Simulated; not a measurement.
# As2Mn2YbZn2Na2Sb2, r2SCAN: a self-consistent calculation at fixed positions

Program: an electronic-structure code (development build), plane waves with its own PAW datasets. The cell is a stack of two films. It was generated, and needn't be a real material.

## Input

Lengths are in Å, energies in eV and positions fractional. Keys for the starting density, mixing and convergence are left out.

```yaml
crystal:
  lattice:
    - [4.275503, -0.032561, 0.089895]
    - [-0.058882, 7.67923, -0.10562]
    - [0.174612, -0.11345, 8.210741]
  atoms:
    - { symbol: As, position: [0.645377, 0.494829, 0.303864] }
    - { symbol: As, position: [0.656821, 0.998404, 0.05134] }
    - { symbol: Mn, position: [0.639111, 0.863822, 0.316273] }
    - { symbol: Mn, position: [0.651809, 0.61291, 0.077669] }
    - { symbol: Yb, position: [0.173272, 0.248243, 0.184078] }
    - { symbol: Zn, position: [0.349533, 0.573176, 0.715099] }
    - { symbol: Zn, position: [0.869174, 0.697598, 0.477598] }
    - { symbol: Na, position: [0.876254, 0.33779, 0.563298] }
    - { symbol: Na, position: [0.304749, 0.970914, 0.659529] }
    - { symbol: Sb, position: [0.879539, 0.760738, 0.844555] }
    - { symbol: Sb, position: [0.315366, 0.283859, 0.86072] }
kpoints:
  mp_grid: { grid: [4, 3, 3], shift: [0.0, 0.0, 0.0] }
magnetization:
  spin_polarized: false
scf:
  occupations: { method: cold, width: 0.2509 }
  lower_state_search: standard
hamiltonian:
  pseudopotentials: { kind: paw }
  xc: r2scan
basis:
  ecutwfc: 500
```

## Result

- Free energy: -53962.9365 eV per cell, -4905.7215 eV per atom (its zero depends on the PAW datasets)
- Energy extrapolated to zero smearing: -53963.0373 eV per cell
- Valence electrons: 156
- k-points at the start of the run: 19
- Spin: not polarised

Electrons near each atom are the smooth valence density's integral over a sphere (radii in Å: As 1.40, Mn 1.40, Yb 1.40, Zn 1.40, Na 1.40, Sb 1.40). The spheres may overlap, only waves up to 11 Å⁻¹ are summed, and the values aren't ionic charges.

| Atom | Electrons |
|---|---|
| As 1 | 14.49 |
| As 2 | 14.06 |
| Mn 3 | 14.33 |
| Mn 4 | 14.61 |
| Yb 5 | 22.05 |
| Zn 6 | 11.24 |
| Zn 7 | 11.53 |
| Na 8 | 8.33 |
| Na 9 | 8.34 |
| Sb 10 | 13.28 |
| Sb 11 | 13.21 |

Long-wave Fourier components of the smooth valence density, as its integral over the cell times exp(-iG·r), in electrons:

| h k l | d, Å | Re | Im |
|---|---|---|---|
| 0 0 1 | 8.203 | 15.1 | -16.1 |
| 0 1 0 | 7.676 | -13.0 | 7.50 |
| 0 1 -1 | 5.682 | 17.4 | -10.8 |
| 0 1 1 | 5.531 | -0.54 | -11.4 |
| 1 0 0 | 4.272 | -12.6 | 16.8 |
| 0 0 2 | 4.101 | -17.6 | -7.25 |
| 1 0 1 | 3.856 | 13.1 | 3.53 |
| 0 2 0 | 3.838 | -13.7 | 2.25 |
| 1 -1 0 | 3.756 | 43.5 | 4.51 |
| 1 0 -1 | 3.726 | -33.0 | -11.7 |
| 1 1 0 | 3.710 | -42.7 | -11.1 |
| 0 1 -2 | 3.659 | 23.6 | 12.6 |
| 0 1 2 | 3.578 | -9.74 | 5.18 |
| 0 2 -1 | 3.513 | -7.16 | -9.84 |

This state isn't known to be the ground state.
